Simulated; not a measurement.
# Sb2Cl10, r2SCAN: a self-consistent calculation at fixed positions

Program: an electronic-structure code (development build), plane waves with its own PAW datasets. The cell is strained, with displaced atoms. It was generated, and needn't be a real material.

## Input

Lengths are in Å, energies in eV and positions fractional. Keys for the starting density, mixing and convergence are left out.

```yaml
crystal:
  lattice:
    - [7.531228, -0.015497, -0.028318]
    - [-3.779035, 6.475888, -0.005117]
    - [-0.030326, -0.023837, 8.18199]
  atoms:
    - { symbol: Sb, position: [0.677577, 0.347185, 0.759828] }
    - { symbol: Sb, position: [0.327023, 0.66545, 0.23204] }
    - { symbol: Cl, position: [0.867124, 0.705153, 0.749348] }
    - { symbol: Cl, position: [0.152568, 0.845416, 0.25952] }
    - { symbol: Cl, position: [0.303349, 0.166766, 0.773126] }
    - { symbol: Cl, position: [0.152634, 0.294535, 0.243693] }
    - { symbol: Cl, position: [0.856916, 0.150299, 0.753576] }
    - { symbol: Cl, position: [0.670074, 0.838002, 0.248944] }
    - { symbol: Cl, position: [0.680078, 0.350671, 0.467675] }
    - { symbol: Cl, position: [0.323322, 0.663685, 0.94855] }
    - { symbol: Cl, position: [0.667843, 0.330285, 0.051381] }
    - { symbol: Cl, position: [0.338911, 0.655152, 0.547151] }
kpoints:
  mp_grid: { grid: [3, 3, 3], shift: [0.5, 0.0, 0.5] }
magnetization:
  spin_polarized: false
scf:
  occupations: { method: fermi_dirac }
  lower_state_search: "off"
hamiltonian:
  pseudopotentials: { kind: paw }
  xc: r2scan
basis:
  ecutwfc: 500
```

## Result

- Free energy: -23842.6500 eV per cell, -1986.8875 eV per atom (its zero depends on the PAW datasets)
- Energy extrapolated to zero smearing: -23842.6494 eV per cell
- Valence electrons: 100
- k-points at the start of the run: 14
- Spin: not polarised

Electrons near each atom are the smooth valence density's integral over a sphere (radii in Å: Sb 1.40, Cl 1.28). The spheres may overlap, only waves up to 11 Å⁻¹ are summed, and the values aren't ionic charges.

| Atom | Electrons |
|---|---|
| Sb 1 | 13.01 |
| Sb 2 | 13.15 |
| Cl 3 | 6.19 |
| Cl 4 | 6.18 |
| Cl 5 | 6.13 |
| Cl 6 | 6.15 |
| Cl 7 | 6.13 |
| Cl 8 | 6.25 |
| Cl 9 | 6.18 |
| Cl 10 | 6.21 |
| Cl 11 | 6.18 |
| Cl 12 | 6.14 |

Long-wave Fourier components of the smooth valence density, as the integral over the cell of the density times exp(-iG·r), in electrons:

| h k l | d, Å | Re | Im |
|---|---|---|---|
| 0 0 1 | 8.182 | 2.96 | 0.65 |
| 1 -1 0 | 6.520 | -14.6 | 0.33 |
| 1 0 0 | 6.497 | -13.2 | -0.82 |
| 0 1 0 | 6.468 | -17.1 | 0.51 |
| 1 0 -1 | 5.111 | 21.9 | -3.20 |
| 1 -1 -1 | 5.108 | -23.3 | -0.72 |
| 1 -1 1 | 5.090 | 21.1 | 1.38 |
| 0 1 -1 | 5.089 | -22.0 | 0.25 |
| 1 0 1 | 5.065 | -23.7 | 0.09 |
| 0 1 1 | 5.059 | 22.3 | -2.00 |
| 0 0 2 | 4.091 | -32.4 | -0.29 |
| 2 -1 0 | 3.765 | 29.4 | -2.45 |
| 1 -2 0 | 3.749 | 29.4 | 3.10 |
| 1 1 0 | 3.735 | 29.2 | -1.64 |

This state isn't known to be the ground state.
